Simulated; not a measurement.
# Bi2Ag2Eu2, PBE: a self-consistent calculation at fixed positions

Program: an electronic-structure code (development build), plane waves with its own PAW datasets. The cell is disordered. It was generated, and needn't be a real material.

## Input

Lengths are in Å, energies in eV and positions fractional. Keys for the starting density, mixing and convergence are left out.

```yaml
crystal:
  lattice:
    - [5.172218, 0.260154, 0.57808]
    - [-0.045955, 6.746604, -0.14615]
    - [-0.544455, 0.892515, 5.195936]
  atoms:
    - { symbol: Bi, position: [0.681631, 0.47349, 0.005571] }
    - { symbol: Bi, position: [0.457683, 0.70765, 0.470791] }
    - { symbol: Ag, position: [0.201802, 0.720293, 0.977809] }
    - { symbol: Ag, position: [0.968134, 0.506063, 0.483738] }
    - { symbol: Eu, position: [0.690222, 0.072714, 0.726418] }
    - { symbol: Eu, position: [0.178846, 0.160122, 0.159119] }
kpoints:
  mp_grid: { grid: [4, 3, 4], shift: [0.0, 0.5, 0.5] }
magnetization:
  spin_polarized: false
scf:
  occupations: { method: fermi_dirac }
  lower_state_search: "off"
hamiltonian:
  pseudopotentials: { kind: paw }
  xc: pbe
basis:
  ecutwfc: 420
```

## Result

- Free energy: -57494.2398 eV per cell, -9582.3733 eV per atom (its zero depends on the PAW datasets)
- Energy extrapolated to zero smearing: -57493.3246 eV per cell
- Valence electrons: 102
- k-points at the start of the run: 24
- Spin: not polarised

Electrons near each atom are the smooth valence density's integral over a sphere (radii in Å: Bi 1.40, Ag 1.40, Eu 1.40). The spheres may overlap, only waves up to 11 Å⁻¹ are summed, and the values aren't ionic charges.

| Atom | Electrons |
|---|---|
| Bi 1 | 12.90 |
| Bi 2 | 12.87 |
| Ag 3 | 18.02 |
| Ag 4 | 18.02 |
| Eu 5 | 14.71 |
| Eu 6 | 14.71 |

Long-wave Fourier components of the smooth valence density, as its integral over the cell times exp(-iG·r), in electrons:

| h k l | d, Å | Re | Im |
|---|---|---|---|
| 0 1 0 | 6.669 | -15.7 | 9.14 |
| 0 0 1 | 5.242 | 5.48 | 0.05 |
| 1 0 0 | 5.206 | 5.56 | -4.40 |
| 0 1 1 | 4.452 | 3.07 | 5.09 |
| 1 1 0 | 4.184 | 4.17 | -11.3 |
| 1 -1 0 | 4.029 | -23.9 | 1.68 |
| 0 1 -1 | 3.854 | 9.94 | -8.91 |
| 1 0 1 | 3.711 | -18.3 | -19.5 |
| 1 0 -1 | 3.677 | 15.3 | -5.06 |
| 1 1 1 | 3.442 | 2.08 | 10.1 |
| 0 2 0 | 3.335 | 3.50 | -25.1 |
| 1 -1 -1 | 3.328 | 15.6 | -0.29 |
| 1 1 -1 | 3.121 | 41.2 | -4.98 |
| 1 -1 1 | 3.075 | 1.83 | -31.9 |

This state isn't known to be the ground state.
